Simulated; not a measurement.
# Sb4Nb2, r2SCAN: a self-consistent calculation at fixed positions

Program: an electronic-structure code (development build), plane waves with its own PAW datasets. The cell is a known structure type with other elements put in, at an estimated volume. It was generated, and needn't be a real material.

## Input

Lengths are in Å, energies in eV and positions fractional. Keys for the starting density, mixing and convergence are left out.

```yaml
crystal:
  lattice:
    - [0.0, 3.67620281, 0.0]
    - [5.08503553, -1.83810141, 0.0]
    - [-0.91980672, 1.83810141, -7.37402539]
  atoms:
    - { symbol: Sb, position: [0.2069, 0.2541, 0.9743] }
    - { symbol: Sb, position: [0.9271, 0.7459, 0.0257] }
    - { symbol: Nb, position: [0.8444, 0.3844, 0.6956] }
    - { symbol: Nb, position: [0.1556, 0.6156, 0.3044] }
    - { symbol: Sb, position: [0.5828, 0.7968, 0.6072] }
    - { symbol: Sb, position: [0.3932, 0.2032, 0.3928] }
kpoints:
  mp_grid: { grid: [5, 4, 3], shift: [0.0, 0.0, 0.5] }
magnetization:
  spin_polarized: false
scf:
  occupations: { method: fermi_dirac }
  lower_state_search: "off"
hamiltonian:
  pseudopotentials: { kind: paw }
  xc: r2scan
basis:
  ecutwfc: 500
```

## Result

- Free energy: -35125.2916 eV per cell, -5854.2153 eV per atom (its zero depends on the PAW datasets)
- Energy extrapolated to zero smearing: -35125.2741 eV per cell
- Valence electrons: 86
- k-points at the start of the run: 31
- Spin: not polarised

Electrons near each atom are the smooth valence density's integral over a sphere (radii in Å: Sb 1.40, Nb 1.40). The spheres may overlap, only waves up to 11 Å⁻¹ are summed, and the values aren't ionic charges.

| Atom | Electrons |
|---|---|
| Sb 1 | 13.28 |
| Sb 2 | 13.28 |
| Nb 3 | 11.25 |
| Nb 4 | 11.25 |
| Sb 5 | 13.22 |
| Sb 6 | 13.22 |

Long-wave Fourier components of the smooth valence density, as its integral over the cell times exp(-iG·r), in electrons:

| h k l | d, Å | Re | Im |
|---|---|---|---|
| 0 0 1 | 7.374 | -2.18 | 0.00 |
| 0 1 0 | 5.046 | -8.70 | 0.00 |
| 0 1 -1 | 4.428 | -2.85 | 0.00 |
| 0 1 1 | 3.943 | 0.43 | 0.00 |
| 0 0 2 | 3.687 | 11.3 | 0.00 |
| 1 0 0 | 3.395 | 3.80 | -6.30 |
| 1 -1 1 | 3.395 | 3.80 | -6.30 |
| 1 0 1 | 3.332 | 4.35 | -5.50 |
| 1 -1 0 | 3.332 | 4.35 | -5.50 |
| 0 1 -2 | 3.170 | -8.26 | 0.00 |
| 1 0 -1 | 2.884 | 32.7 | -2.22 |
| 1 -1 2 | 2.884 | 32.7 | -2.22 |
| 0 1 2 | 2.816 | 23.7 | 0.00 |
| 1 0 2 | 2.772 | 19.9 | -5.33 |

This state isn't known to be the ground state.
